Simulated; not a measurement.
# Te3SeK4Na4, PBEsol: a self-consistent calculation at fixed positions

Program: an electronic-structure code (development build), plane waves with its own PAW datasets. The cell is a crystal's, with a point defect. It was generated, and needn't be a real material.

## Input

Lengths are in Å, energies in eV and positions fractional. Keys for the starting density, mixing and convergence are left out.

```yaml
crystal:
  lattice:
    - [8.339125, 0.112473, 0.131287]
    - [0.067766, 4.96817, 0.181974]
    - [0.14275, 0.328397, 9.504077]
  atoms:
    - { symbol: Te, position: [0.265414, 0.265564, 0.897802] }
    - { symbol: Se, position: [0.17528, 0.76394, 0.365347] }
    - { symbol: Te, position: [0.798222, 0.30829, 0.598415] }
    - { symbol: Te, position: [0.727677, 0.730702, 0.086307] }
    - { symbol: K, position: [0.981453, 0.392665, 0.206035] }
    - { symbol: K, position: [0.453428, 0.797046, 0.698341] }
    - { symbol: K, position: [0.504511, 0.210011, 0.3278] }
    - { symbol: K, position: [0.01443, 0.701504, 0.837427] }
    - { symbol: Na, position: [0.180491, 0.226448, 0.554655] }
    - { symbol: Na, position: [0.36628, 0.729623, 0.04537] }
    - { symbol: Na, position: [0.682694, 0.159491, 0.948642] }
    - { symbol: Na, position: [0.865661, 0.792545, 0.419233] }
kpoints:
  mp_grid: { grid: [2, 4, 2], shift: [0.5, 0.5, 0.0] }
magnetization:
  spin_polarized: false
scf:
  occupations: { method: fermi_dirac }
  lower_state_search: "off"
hamiltonian:
  pseudopotentials: { kind: paw }
  xc: pbesol
total_charge: -1
basis:
  ecutwfc: 420
```

## Result

- Free energy: -38099.6760 eV per cell, -3174.9730 eV per atom (its zero depends on the PAW datasets)
- Energy extrapolated to zero smearing: -38099.6155 eV per cell
- Valence electrons: 137
- k-points at the start of the run: 8
- Spin: not polarised

Electrons near each atom are the smooth valence density's integral over a sphere (radii in Å: Te 1.40, Se 1.40, K 1.40, Na 1.40). The spheres may overlap, only waves up to 11 Å⁻¹ are summed, and the values aren't ionic charges.

| Atom | Electrons |
|---|---|
| Te 1 | 14.23 |
| Se 2 | 15.00 |
| Te 3 | 14.17 |
| Te 4 | 14.32 |
| K 5 | 7.94 |
| K 6 | 7.85 |
| K 7 | 7.83 |
| K 8 | 7.90 |
| Na 9 | 8.28 |
| Na 10 | 8.32 |
| Na 11 | 8.47 |
| Na 12 | 8.39 |

Long-wave Fourier components of the smooth valence density, as its integral over the cell times exp(-iG·r), in electrons:

| h k l | d, Å | Re | Im |
|---|---|---|---|
| 0 0 1 | 9.483 | 3.29 | -2.87 |
| 1 0 0 | 8.334 | 8.25 | -1.32 |
| 1 0 1 | 6.353 | -12.2 | -2.62 |
| 1 0 -1 | 6.171 | -18.1 | 6.13 |
| 0 1 0 | 4.958 | -3.72 | 4.81 |
| 0 0 2 | 4.741 | 16.7 | 8.57 |
| 0 1 1 | 4.526 | 16.9 | 7.46 |
| 1 1 0 | 4.309 | -9.37 | 2.29 |
| 0 1 -1 | 4.272 | -22.6 | 4.93 |
| 1 -1 0 | 4.214 | -10.6 | -5.31 |
| 1 0 2 | 4.174 | 26.0 | 13.5 |
| 2 0 0 | 4.167 | -28.2 | 2.21 |
| 1 0 -2 | 4.070 | -29.7 | 0.13 |
| 1 1 1 | 4.041 | -8.98 | 2.39 |

This state isn't known to be the ground state.
